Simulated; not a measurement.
# PrSi2Cu2, PBE: a self-consistent calculation at fixed positions

Program: an electronic-structure code (development build), plane waves with its own PAW datasets. The cell is a known structure type with other elements put in, at an estimated volume. It was generated, and needn't be a real material.

## Input

Lengths are in Å, energies in eV and positions fractional. Keys for the starting density, mixing and convergence are left out.

```yaml
crystal:
  lattice:
    - [0.0, 4.183337, 0.0]
    - [4.183337, 0.0, 0.0]
    - [2.091669, 2.091669, -4.953312]
  atoms:
    - { symbol: Pr, position: [0.0, 0.0, 0.0] }
    - { symbol: Si, position: [0.39, 0.39, 0.22] }
    - { symbol: Si, position: [0.61, 0.61, 0.78] }
    - { symbol: Cu, position: [0.75, 0.25, 0.5] }
    - { symbol: Cu, position: [0.25, 0.75, 0.5] }
kpoints:
  mp_grid: { grid: [5, 5, 4], shift: [0.0, 0.0, 0.0] }
magnetization:
  spin_polarized: false
scf:
  occupations: { method: fermi_dirac }
  lower_state_search: "off"
hamiltonian:
  pseudopotentials: { kind: paw }
  xc: pbe
basis:
  ecutwfc: 420
```

## Result

- Free energy: -21458.6727 eV per cell, -4291.7345 eV per atom (its zero depends on the PAW datasets)
- Energy extrapolated to zero smearing: -21458.4597 eV per cell
- Valence electrons: 59
- k-points at the start of the run: 33
- Spin: not polarised

Electrons near each atom are the smooth valence density's integral over a sphere (radii in Å: Pr 1.40, Si 1.40, Cu 1.40). The spheres may overlap, only waves up to 11 Å⁻¹ are summed, and the values aren't ionic charges.

| Atom | Electrons |
|---|---|
| Pr 1 | 10.42 |
| Si 2 | 3.66 |
| Si 3 | 3.66 |
| Cu 4 | 18.62 |
| Cu 5 | 18.62 |

Long-wave Fourier components of the smooth valence density, as its integral over the cell times exp(-iG·r), in electrons:

| h k l | d, Å | Re | Im |
|---|---|---|---|
| 0 0 1 | 4.953 | -23.9 | 0.00 |
| 0 1 0 | 3.854 | 4.60 | 0.00 |
| 0 1 1 | 3.854 | 4.60 | 0.00 |
| 1 0 0 | 3.854 | 4.60 | 0.00 |
| 1 0 1 | 3.854 | 4.60 | 0.00 |
| 1 -1 0 | 2.958 | -21.5 | 0.00 |
| 1 1 1 | 2.958 | -21.5 | 0.00 |
| 0 1 2 | 2.592 | 4.96 | 0.00 |
| 0 1 -1 | 2.592 | 4.96 | 0.00 |
| 1 0 2 | 2.592 | 4.96 | 0.00 |
| 1 0 -1 | 2.592 | 4.96 | 0.00 |
| 1 1 0 | 2.540 | 31.2 | 0.00 |
| 1 1 2 | 2.540 | 31.2 | 0.00 |
| 1 -1 1 | 2.540 | 31.2 | 0.00 |

This state isn't known to be the ground state.
